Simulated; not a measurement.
# Pd2YIn, r2SCAN: a self-consistent calculation at fixed positions

Program: an electronic-structure code (development build), plane waves with its own PAW datasets. The cell is a known structure type with other elements put in, at an estimated volume. It was generated, and needn't be a real material.

## Input

Lengths are in Å, energies in eV and positions fractional. Keys for the starting density, mixing and convergence are left out.

```yaml
crystal:
  lattice:
    - [0.0, 3.337462, 3.337462]
    - [3.337462, 0.0, 3.337462]
    - [3.337462, 3.337462, 0.0]
  atoms:
    - { symbol: Pd, position: [0.25, 0.25, 0.25] }
    - { symbol: Pd, position: [0.75, 0.75, 0.75] }
    - { symbol: "Y", position: [0.5, 0.5, 0.5] }
    - { symbol: In, position: [0.0, 0.0, 0.0] }
kpoints:
  mp_grid: { grid: [5, 5, 5], shift: [0.0, 0.0, 0.0] }
magnetization:
  spin_polarized: false
scf:
  occupations: { method: fermi_dirac, width: 0.0153 }
  lower_state_search: "off"
hamiltonian:
  pseudopotentials: { kind: paw }
  xc: r2scan
basis:
  ecutwfc: 500
```

## Result

- Free energy: -23446.4629 eV per cell, -5861.6157 eV per atom (its zero depends on the PAW datasets)
- Energy extrapolated to zero smearing: -23446.4601 eV per cell
- Valence electrons: 60
- k-points at the start of the run: 10
- Spin: not polarised

Electrons near each atom are the smooth valence density's integral over a sphere (radii in Å: Pd 1.40, Y 1.40, In 1.40). The spheres may overlap, only waves up to 11 Å⁻¹ are summed, and the values aren't ionic charges.

| Atom | Electrons |
|---|---|
| Pd 1 | 17.38 |
| Pd 2 | 17.38 |
| Y 3 | 8.96 |
| In 4 | 11.58 |

Long-wave Fourier components of the smooth valence density, as its integral over the cell times exp(-iG·r), in electrons:

| h k l | d, Å | Re | Im |
|---|---|---|---|
| 0 0 1 | 3.854 | 2.43 | 0.00 |
| 0 1 0 | 3.854 | 2.43 | 0.00 |
| 1 0 0 | 3.854 | 2.43 | 0.00 |
| 1 1 1 | 3.854 | 2.43 | 0.00 |
| 0 1 1 | 3.337 | -11.2 | 0.00 |
| 1 0 1 | 3.337 | -11.2 | 0.00 |
| 1 1 0 | 3.337 | -11.2 | 0.00 |
| 0 1 -1 | 2.360 | 28.1 | 0.00 |
| 1 0 -1 | 2.360 | 28.1 | 0.00 |
| 1 1 2 | 2.360 | 28.1 | 0.00 |
| 1 -1 0 | 2.360 | 28.1 | 0.00 |
| 1 2 1 | 2.360 | 28.1 | 0.00 |
| 2 1 1 | 2.360 | 28.1 | 0.00 |
| 0 1 2 | 2.013 | 1.91 | 0.00 |

This state isn't known to be the ground state.
